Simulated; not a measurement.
# AlNa2PdCa4I2P2, r2SCAN: a self-consistent calculation at fixed positions

Program: an electronic-structure code (development build), plane waves with its own PAW datasets. The cell is a stack of two films. It was generated, and needn't be a real material.

## Input

Lengths are in Å, energies in eV and positions fractional. Keys for the starting density, mixing and convergence are left out.

```yaml
crystal:
  lattice:
    - [4.671148, -0.069617, -0.010692]
    - [-2.395864, 4.046674, 0.046569]
    - [-0.042523, 0.1893, 18.49468]
  atoms:
    - { symbol: Al, position: [0.795208, 0.990774, 0.089053] }
    - { symbol: Na, position: [0.457232, 0.310063, 0.203014] }
    - { symbol: Na, position: [0.103032, 0.635753, 0.151746] }
    - { symbol: Pd, position: [0.498356, 0.343981, 0.03594] }
    - { symbol: Ca, position: [0.020879, 0.696295, 0.43104] }
    - { symbol: Ca, position: [0.598578, 0.955087, 0.813686] }
    - { symbol: Ca, position: [0.701581, 0.982268, 0.306867] }
    - { symbol: Ca, position: [0.329215, 0.334777, 0.670641] }
    - { symbol: I, position: [0.630984, 0.985755, 0.547404] }
    - { symbol: I, position: [0.266272, 0.295929, 0.911011] }
    - { symbol: P, position: [0.298198, 0.339781, 0.370083] }
    - { symbol: P, position: [0.990341, 0.646471, 0.741842] }
kpoints:
  mp_grid: { grid: [5, 5, 1], shift: [0.5, 0.5, 0.5] }
magnetization:
  spin_polarized: false
scf:
  occupations: { method: fermi_dirac, width: 0.0574 }
  lower_state_search: "off"
hamiltonian:
  pseudopotentials: { kind: paw }
  xc: r2scan
basis:
  ecutwfc: 500
```

## Result

- Free energy: -34373.7301 eV per cell, -2864.4775 eV per atom (its zero depends on the PAW datasets)
- Energy extrapolated to zero smearing: -34373.7054 eV per cell
- Valence electrons: 123
- k-points at the start of the run: 13
- Spin: not polarised

Electrons near each atom are the smooth valence density's integral over a sphere (radii in Å: Al 1.40, Na 1.40, Pd 1.40, Ca 1.40, I 1.40, P 1.39). The spheres may overlap, only waves up to 11 Å⁻¹ are summed, and the values aren't ionic charges.

| Atom | Electrons |
|---|---|
| Al 1 | 1.75 |
| Na 2 | 8.35 |
| Na 3 | 8.38 |
| Pd 4 | 17.23 |
| Ca 5 | 8.39 |
| Ca 6 | 8.38 |
| Ca 7 | 8.47 |
| Ca 8 | 8.33 |
| I 9 | 15.14 |
| I 10 | 15.20 |
| P 11 | 4.54 |
| P 12 | 4.44 |

Long-wave Fourier components of the smooth valence density, as its integral over the cell times exp(-iG·r), in electrons:

| h k l | d, Å | Re | Im |
|---|---|---|---|
| 0 0 1 | 18.492 | 8.97 | -1.78 |
| 0 0 2 | 9.246 | 9.48 | -1.26 |
| 0 0 3 | 6.164 | -3.17 | 2.44 |
| 0 0 4 | 4.623 | -1.58 | -3.25 |
| 1 -1 0 | 4.089 | 9.68 | -1.20 |
| 0 1 0 | 4.010 | -1.24 | -20.5 |
| 1 -1 -1 | 4.004 | 30.4 | -20.3 |
| 1 0 0 | 3.984 | -26.5 | -7.82 |
| 1 -1 1 | 3.981 | 7.96 | -11.2 |
| 0 1 1 | 3.936 | -16.1 | -15.6 |
| 0 1 -1 | 3.902 | -23.7 | -28.2 |
| 1 0 1 | 3.900 | -6.57 | -19.8 |
| 1 0 -1 | 3.889 | -14.3 | -13.1 |
| 1 -1 -2 | 3.759 | 14.1 | -12.4 |

This state isn't known to be the ground state.
